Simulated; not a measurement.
# P2Ni2Y, a composed functional: a self-consistent calculation at fixed positions

Program: an electronic-structure code (development build), plane waves with its own PAW datasets. The cell matches entry 1538586 of the Crystallography Open Database, at 1.018 times its volume per atom.

## Input

Lengths are in Å, energies in eV and positions fractional. Keys for the starting density, mixing and convergence are left out.

```yaml
crystal:
  lattice:
    - [0.0, 3.881887, 0.0]
    - [3.881887, 0.0, 0.0]
    - [1.940943, 1.940943, -4.693673]
  atoms:
    - { symbol: P, position: [0.375, 0.375, 0.25] }
    - { symbol: P, position: [0.625, 0.625, 0.75] }
    - { symbol: Ni, position: [0.75, 0.25, 0.5], spin: 2.0 }
    - { symbol: Ni, position: [0.25, 0.75, 0.5], spin: -2.0 }
    - { symbol: "Y", position: [0.0, 0.0, 0.0] }
kpoints:
  mp_grid: { grid: [5, 5, 4], shift: [0, 0, 0] }
magnetization:
  spin_polarized: true
scf:
  occupations: { method: fermi_dirac, width: 0.0166 }
hamiltonian:
  pseudopotentials: { kind: paw }
  xc: { preset: r2scan0, exx: 0.383 }
basis:
  ecutwfc: 500
```

## Result

- Free energy: -17063.8079 eV per cell, -3412.7616 eV per atom (its zero depends on the PAW datasets)
- Energy extrapolated to zero smearing: -17063.8077 eV per cell
- Valence electrons: 57
- k-points at the start of the run: 33
- Spin: collinear
- Total spin moment of the cell: about -0.1 μB

Electrons near each atom are the smooth valence density's integral over a sphere (radii in Å: P 1.39, Ni 1.38, Y 1.40). The spheres may overlap, only waves up to 11 Å⁻¹ are summed, and the values aren't ionic charges. The spin moments are the program's own, from other spheres that don't overlap.

| Atom | Electrons | Spin moment, μB |
|---|---|---|
| P 1 | 4.98 | -0.01 |
| P 2 | 4.98 | -0.01 |
| Ni 3 | 18.33 | -0.02 |
| Ni 4 | 18.33 | -0.02 |
| Y 5 | 8.85 | 0.00 |

Long-wave Fourier components of the smooth valence density, as its integral over the cell times exp(-iG·r), in electrons:

| h k l | d, Å | Re | Im |
|---|---|---|---|
| 0 0 1 | 4.694 | -24.3 | 0.00 |
| 0 1 0 | 3.587 | 2.84 | 0.00 |
| 1 0 0 | 3.587 | 2.84 | 0.00 |
| 0 1 1 | 3.587 | 2.84 | 0.00 |
| 1 0 1 | 3.587 | 2.84 | 0.00 |
| 1 1 1 | 2.745 | -18.9 | 0.00 |
| 1 -1 0 | 2.745 | -18.9 | 0.00 |
| 0 1 2 | 2.436 | 5.29 | 0.00 |
| 0 1 -1 | 2.436 | 5.28 | 0.00 |
| 1 0 2 | 2.436 | 5.29 | 0.00 |
| 1 0 -1 | 2.436 | 5.28 | 0.00 |
| 1 1 0 | 2.369 | 27.8 | 0.00 |
| 1 1 2 | 2.369 | 27.8 | 0.00 |
| 1 -1 1 | 2.369 | 27.8 | 0.00 |

A later search on this cell and these settings reached a state 10 meV per atom lower, so the state above isn't the ground state.
